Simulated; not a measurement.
# KCd4P3, PBE: a self-consistent calculation at fixed positions

Program: an electronic-structure code (development build), plane waves with its own PAW datasets. The cell is strained, with displaced atoms. It was generated, and needn't be a real material.

## Input

Lengths are in Å, energies in eV and positions fractional. Keys for the starting density, mixing and convergence are left out.

```yaml
crystal:
  lattice:
    - [4.295324, -4.6e-05, -0.001378]
    - [-2.147702, 3.720306, -0.000287]
    - [-2.151408, 1.237066, 11.635139]
  atoms:
    - { symbol: K, position: [0.495212, 0.524065, 0.49362] }
    - { symbol: Cd, position: [0.086675, 0.961561, 0.281172] }
    - { symbol: Cd, position: [0.891797, 0.13707, 0.717613] }
    - { symbol: Cd, position: [0.280324, 0.712744, 0.876887] }
    - { symbol: Cd, position: [0.737306, 0.332728, 0.077736] }
    - { symbol: P, position: [0.256259, 0.81671, 0.691096] }
    - { symbol: P, position: [0.695914, 0.299257, 0.310748] }
    - { symbol: P, position: [0.038061, 0.03181, 0.973482] }
kpoints:
  mp_grid: { grid: [5, 5, 2], shift: [0.0, 0.0, 0.5] }
magnetization:
  spin_polarized: false
scf:
  occupations: { method: fermi_dirac }
  lower_state_search: "off"
hamiltonian:
  pseudopotentials: { kind: paw }
  xc: pbe
basis:
  ecutwfc: 420
```

## Result

- Free energy: -36822.5437 eV per cell, -4602.8180 eV per atom (its zero depends on the PAW datasets)
- Energy extrapolated to zero smearing: -36822.5387 eV per cell
- Valence electrons: 104
- k-points at the start of the run: 25
- Spin: not polarised

Electrons near each atom are the smooth valence density's integral over a sphere (radii in Å: K 1.40, Cd 1.40, P 1.39). The spheres may overlap, only waves up to 11 Å⁻¹ are summed, and the values aren't ionic charges.

| Atom | Electrons |
|---|---|
| K 1 | 7.88 |
| Cd 2 | 18.94 |
| Cd 3 | 18.93 |
| Cd 4 | 19.03 |
| Cd 5 | 18.66 |
| P 6 | 4.96 |
| P 7 | 4.66 |
| P 8 | 4.47 |

Long-wave Fourier components of the smooth valence density, as its integral over the cell times exp(-iG·r), in electrons:

| h k l | d, Å | Re | Im |
|---|---|---|---|
| 0 0 1 | 11.635 | 15.9 | 4.86 |
| 0 0 2 | 5.817 | -17.0 | 4.69 |
| 0 0 3 | 3.878 | 10.1 | -3.37 |
| 0 1 0 | 3.700 | 10.5 | -6.03 |
| 1 -1 -1 | 3.699 | 9.59 | 9.67 |
| 1 0 0 | 3.699 | 16.3 | 0.95 |
| 1 0 -1 | 3.639 | -4.55 | 3.08 |
| 0 1 1 | 3.638 | -11.7 | -2.05 |
| 1 -1 0 | 3.638 | -11.1 | 0.54 |
| 0 1 -1 | 3.423 | -0.12 | 0.61 |
| 1 -1 -2 | 3.422 | -3.46 | -7.57 |
| 1 0 1 | 3.421 | 5.29 | 0.62 |
| 1 0 -2 | 3.284 | -54.2 | 7.37 |
| 1 -1 1 | 3.283 | -55.5 | -17.3 |

This state isn't known to be the ground state.
